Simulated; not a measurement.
# ZrGaNi2, PBE: a self-consistent calculation at fixed positions

Program: an electronic-structure code (development build), plane waves with its own PAW datasets. The cell is strained, with displaced atoms. It was generated, and needn't be a real material.

## Input

Lengths are in Å, energies in eV and positions fractional. Keys for the starting density, mixing and convergence are left out.

```yaml
crystal:
  lattice:
    - [-0.003788, 2.992198, 2.990579]
    - [2.988975, 0.001294, 2.985497]
    - [2.995463, 2.993604, -0.005194]
  atoms:
    - { symbol: Zr, position: [0.490045, 0.528732, 0.520133] }
    - { symbol: Ga, position: [0.038441, 0.980389, 0.020545] }
    - { symbol: Ni, position: [0.242319, 0.266256, 0.261086] }
    - { symbol: Ni, position: [0.747523, 0.750406, 0.761917] }
kpoints:
  mp_grid: { grid: [5, 5, 5], shift: [0.5, 0.0, 0.0] }
magnetization:
  spin_polarized: false
scf:
  occupations: { method: methfessel_paxton, width: 0.1711 }
  lower_state_search: "off"
hamiltonian:
  pseudopotentials: { kind: paw }
  xc: pbe
basis:
  ecutwfc: 420
```

## Result

- Free energy: -19648.1376 eV per cell, -4912.0344 eV per atom (its zero depends on the PAW datasets)
- Energy extrapolated to zero smearing: -19648.1345 eV per cell
- Valence electrons: 61
- k-points at the start of the run: 63
- Spin: not polarised

Electrons near each atom are the smooth valence density's integral over a sphere (radii in Å: Zr 1.40, Ga 1.40, Ni 1.38). The spheres may overlap, only waves up to 11 Å⁻¹ are summed, and the values aren't ionic charges.

| Atom | Electrons |
|---|---|
| Zr 1 | 10.42 |
| Ga 2 | 12.51 |
| Ni 3 | 18.01 |
| Ni 4 | 18.02 |

Long-wave Fourier components of the smooth valence density, as the integral over the cell of the density times exp(-iG·r), in electrons:

| h k l | d, Å | Re | Im |
|---|---|---|---|
| 0 0 1 | 3.460 | 2.92 | -0.39 |
| 1 0 0 | 3.458 | 3.08 | -2.77 |
| 1 1 1 | 3.452 | 3.68 | -0.80 |
| 0 1 0 | 3.450 | 1.47 | 2.53 |
| 0 1 1 | 2.994 | -12.3 | 1.53 |
| 1 0 1 | 2.992 | -12.9 | -2.59 |
| 1 1 0 | 2.991 | -12.3 | -1.23 |
| 1 0 -1 | 2.120 | 32.4 | 2.12 |
| 1 1 2 | 2.117 | 31.6 | -7.50 |
| 1 -1 0 | 2.115 | 31.9 | 0.10 |
| 0 1 -1 | 2.115 | 32.3 | 2.05 |
| 2 1 1 | 2.115 | 31.6 | -5.34 |
| 1 2 1 | 2.112 | 31.9 | -5.46 |
| 0 1 2 | 1.807 | 4.86 | 0.04 |

This state isn't known to be the ground state. Spin polarisation was switched off, and a magnetic state may lie much lower.
